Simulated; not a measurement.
# CuCs, a composed functional: a self-consistent calculation at fixed positions

Program: an electronic-structure code (development build), plane waves with its own PAW datasets. The cell is a known structure type with other elements put in, then strained and with its atoms displaced. It was generated, and needn't be a real material.

## Input

Lengths are in Å, energies in eV and positions fractional. Keys for the starting density, mixing and convergence are left out.

```yaml
crystal:
  lattice:
    - [4.17607, 0.014788, -0.058906]
    - [0.014788, 4.283642, 0.036926]
    - [-0.058906, 0.036926, 4.229157]
  atoms:
    - { symbol: Cu, position: [0.011378, 0.020125, 0.011461] }
    - { symbol: Cs, position: [0.511804, 0.550916, 0.489439] }
kpoints:
  mp_grid: { grid: [4, 4, 4], shift: [0.5, 0.0, 0.0] }
magnetization:
  spin_polarized: false
scf:
  occupations: { method: methfessel_paxton, width: 0.152 }
  lower_state_search: "off"
hamiltonian:
  pseudopotentials: { kind: paw }
  xc: { exchange: { b88: 0.33, rpw86: 0.67 }, correlation: lyp }
basis:
  ecutwfc: 420
```

## Result

- Free energy: -12357.7916 eV per cell, -6178.8958 eV per atom (its zero depends on the PAW datasets)
- Energy extrapolated to zero smearing: -12357.7916 eV per cell
- Valence electrons: 28
- k-points at the start of the run: 32
- Spin: not polarised

Electrons near each atom are the smooth valence density's integral over a sphere (radii in Å: Cu 1.40, Cs 1.40). The spheres may overlap, only waves up to 11 Å⁻¹ are summed, and the values aren't ionic charges.

| Atom | Electrons |
|---|---|
| Cu 1 | 18.23 |
| Cs 2 | 6.69 |

Long-wave Fourier components of the smooth valence density, as its integral over the cell times exp(-iG·r), in electrons:

| h k l | d, Å | Re | Im |
|---|---|---|---|
| 0 1 0 | 4.283 | 11.8 | -0.53 |
| 0 0 1 | 4.227 | 11.6 | -1.52 |
| 1 0 0 | 4.175 | 11.6 | -0.82 |
| 0 1 1 | 3.035 | 17.4 | -3.67 |
| 1 0 -1 | 3.013 | 17.6 | -0.41 |
| 1 1 0 | 3.001 | 17.1 | -4.02 |
| 0 1 -1 | 2.983 | 17.3 | -1.90 |
| 1 -1 0 | 2.979 | 17.4 | 1.51 |
| 1 0 1 | 2.929 | 17.2 | -2.09 |
| 1 -1 -1 | 2.473 | 11.3 | 1.35 |
| 1 1 -1 | 2.456 | 11.4 | -0.85 |
| 1 1 1 | 2.438 | 11.0 | -2.93 |
| 1 -1 1 | 2.399 | 11.4 | -0.73 |
| 0 2 0 | 2.142 | 12.4 | -3.56 |

This state isn't known to be the ground state.
